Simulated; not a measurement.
# In5AgSe8, r2SCAN: a self-consistent calculation at fixed positions

Program: an electronic-structure code (development build), plane waves with its own PAW datasets. The cell matches entry 1509418 of the Crystallography Open Database, at 0.993 times its volume per atom.

## Input

Lengths are in Å, energies in eV and positions fractional. Keys for the starting density, mixing and convergence are left out.

```yaml
crystal:
  lattice:
    - [5.780652, 0.0, 0.0]
    - [0.0, 5.780652, 0.0]
    - [0.0, 0.0, 11.596726]
  atoms:
    - { symbol: In, position: [0.0, 0.5, 0.25013] }
    - { symbol: In, position: [0.5, 0.0, 0.74987] }
    - { symbol: In, position: [0.0, 0.5, 0.74987] }
    - { symbol: In, position: [0.5, 0.0, 0.25013] }
    - { symbol: Ag, position: [0.0, 0.0, 0.5] }
    - { symbol: In, position: [0.5, 0.5, 0.0] }
    - { symbol: Se, position: [0.22834, 0.22834, 0.11225] }
    - { symbol: Se, position: [0.22834, 0.77166, 0.88775] }
    - { symbol: Se, position: [0.77166, 0.77166, 0.11225] }
    - { symbol: Se, position: [0.77166, 0.22834, 0.88775] }
    - { symbol: Se, position: [0.72177, 0.72177, 0.61414] }
    - { symbol: Se, position: [0.72177, 0.27823, 0.38586] }
    - { symbol: Se, position: [0.27823, 0.27823, 0.61414] }
    - { symbol: Se, position: [0.27823, 0.72177, 0.38586] }
kpoints:
  mp_grid: { grid: [3, 3, 2], shift: [0.0, 0.0, 0.0] }
magnetization:
  spin_polarized: false
scf:
  occupations: { method: fermi_dirac, width: 0.0439 }
  lower_state_search: "off"
hamiltonian:
  pseudopotentials: { kind: paw }
  xc: r2scan
basis:
  ecutwfc: 500
```

## Result

- Free energy: -79496.8613 eV per cell, -5678.3472 eV per atom (its zero depends on the PAW datasets)
- Energy extrapolated to zero smearing: -79496.8612 eV per cell
- Valence electrons: 212
- k-points at the start of the run: 6
- Spin: not polarised

Electrons near each atom are the smooth valence density's integral over a sphere (radii in Å: In 1.40, Ag 1.40, Se 1.40). The spheres may overlap, only waves up to 11 Å⁻¹ are summed, and the values aren't ionic charges.

| Atom | Electrons |
|---|---|
| In 1 | 11.48 |
| In 2 | 11.48 |
| In 3 | 11.48 |
| In 4 | 11.48 |
| Ag 5 | 18.09 |
| In 6 | 11.51 |
| Se 7 | 15.11 |
| Se 8 | 15.11 |
| Se 9 | 15.11 |
| Se 10 | 15.11 |
| Se 11 | 15.05 |
| Se 12 | 15.05 |
| Se 13 | 15.05 |
| Se 14 | 15.05 |

Long-wave Fourier components of the smooth valence density, as its integral over the cell times exp(-iG·r), in electrons:

| h k l | d, Å | Re | Im |
|---|---|---|---|
| 0 0 1 | 11.597 | -5.76 | 0.00 |
| 0 0 2 | 5.798 | 1.18 | 0.00 |
| 0 1 0 | 5.781 | 3.67 | 0.00 |
| 1 0 0 | 5.781 | 3.67 | 0.00 |
| 0 1 1 | 5.173 | -13.6 | 0.00 |
| 0 1 -1 | 5.173 | -13.6 | 0.00 |
| 1 0 1 | 5.173 | -13.6 | 0.00 |
| 1 0 -1 | 5.173 | -13.6 | 0.00 |
| 0 1 2 | 4.094 | 5.77 | 0.00 |
| 0 1 -2 | 4.094 | 5.77 | 0.00 |
| 1 0 2 | 4.094 | 5.77 | 0.00 |
| 1 0 -2 | 4.094 | 5.77 | 0.00 |
| 1 1 0 | 4.088 | -10.0 | 0.00 |
| 1 -1 0 | 4.088 | -10.0 | 0.00 |

This state isn't known to be the ground state.
